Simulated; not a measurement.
# As2FHg2, r2SCAN: a self-consistent calculation at fixed positions

Program: an electronic-structure code (development build), plane waves with its own PAW datasets. The cell is a known structure type with other elements put in, then strained and with its atoms displaced. It was generated, and needn't be a real material.

## Input

Lengths are in Å, energies in eV and positions fractional. Keys for the starting density, mixing and convergence are left out.

```yaml
crystal:
  lattice:
    - [4.354028, -0.01262, -0.001463]
    - [-2.187943, 3.81319, 0.01247]
    - [-0.002464, 0.022829, 7.385344]
  atoms:
    - { symbol: As, position: [0.323854, 0.65127, 0.245652] }
    - { symbol: As, position: [0.70139, 0.346775, 0.735246] }
    - { symbol: F, position: [0.011331, 0.990485, 0.005962] }
    - { symbol: Hg, position: [0.315145, 0.669818, 0.628773] }
    - { symbol: Hg, position: [0.651453, 0.33011, 0.372336] }
kpoints:
  mp_grid: { grid: [5, 5, 3], shift: [0.5, 0.0, 0.5] }
magnetization:
  spin_polarized: false
scf:
  occupations: { method: gaussian, width: 0.0137 }
  lower_state_search: "off"
hamiltonian:
  pseudopotentials: { kind: paw }
  xc: r2scan
basis:
  ecutwfc: 500
```

## Result

- Free energy: -38190.7285 eV per cell, -7638.1457 eV per atom (its zero depends on the PAW datasets)
- Energy extrapolated to zero smearing: -38190.7279 eV per cell
- Valence electrons: 77
- k-points at the start of the run: 38
- Spin: not polarised

Electrons near each atom are the smooth valence density's integral over a sphere (radii in Å: As 1.40, F 0.96, Hg 1.40). The spheres may overlap, only waves up to 11 Å⁻¹ are summed, and the values aren't ionic charges.

| Atom | Electrons |
|---|---|
| As 1 | 13.70 |
| As 2 | 13.86 |
| F 3 | 6.58 |
| Hg 4 | 18.67 |
| Hg 5 | 18.65 |

Long-wave Fourier components of the smooth valence density, as its integral over the cell times exp(-iG·r), in electrons:

| h k l | d, Å | Re | Im |
|---|---|---|---|
| 0 0 1 | 7.385 | -19.3 | -0.21 |
| 0 1 0 | 3.807 | -21.1 | 0.26 |
| 1 -1 0 | 3.789 | -21.4 | -1.40 |
| 1 0 0 | 3.770 | -16.6 | -1.25 |
| 0 0 2 | 3.693 | -17.2 | -3.12 |
| 0 1 1 | 3.392 | 15.7 | 1.33 |
| 1 -1 -1 | 3.376 | 15.0 | 4.88 |
| 0 1 -1 | 3.375 | 15.2 | 1.59 |
| 1 -1 1 | 3.366 | 17.4 | -2.16 |
| 1 0 1 | 3.361 | 12.6 | 2.41 |
| 1 0 -1 | 3.355 | 17.9 | -3.81 |
| 0 1 2 | 2.659 | 34.5 | 0.99 |
| 1 -1 -2 | 2.649 | -2.50 | -4.60 |
| 0 1 -2 | 2.642 | -2.45 | -0.77 |

This state isn't known to be the ground state.
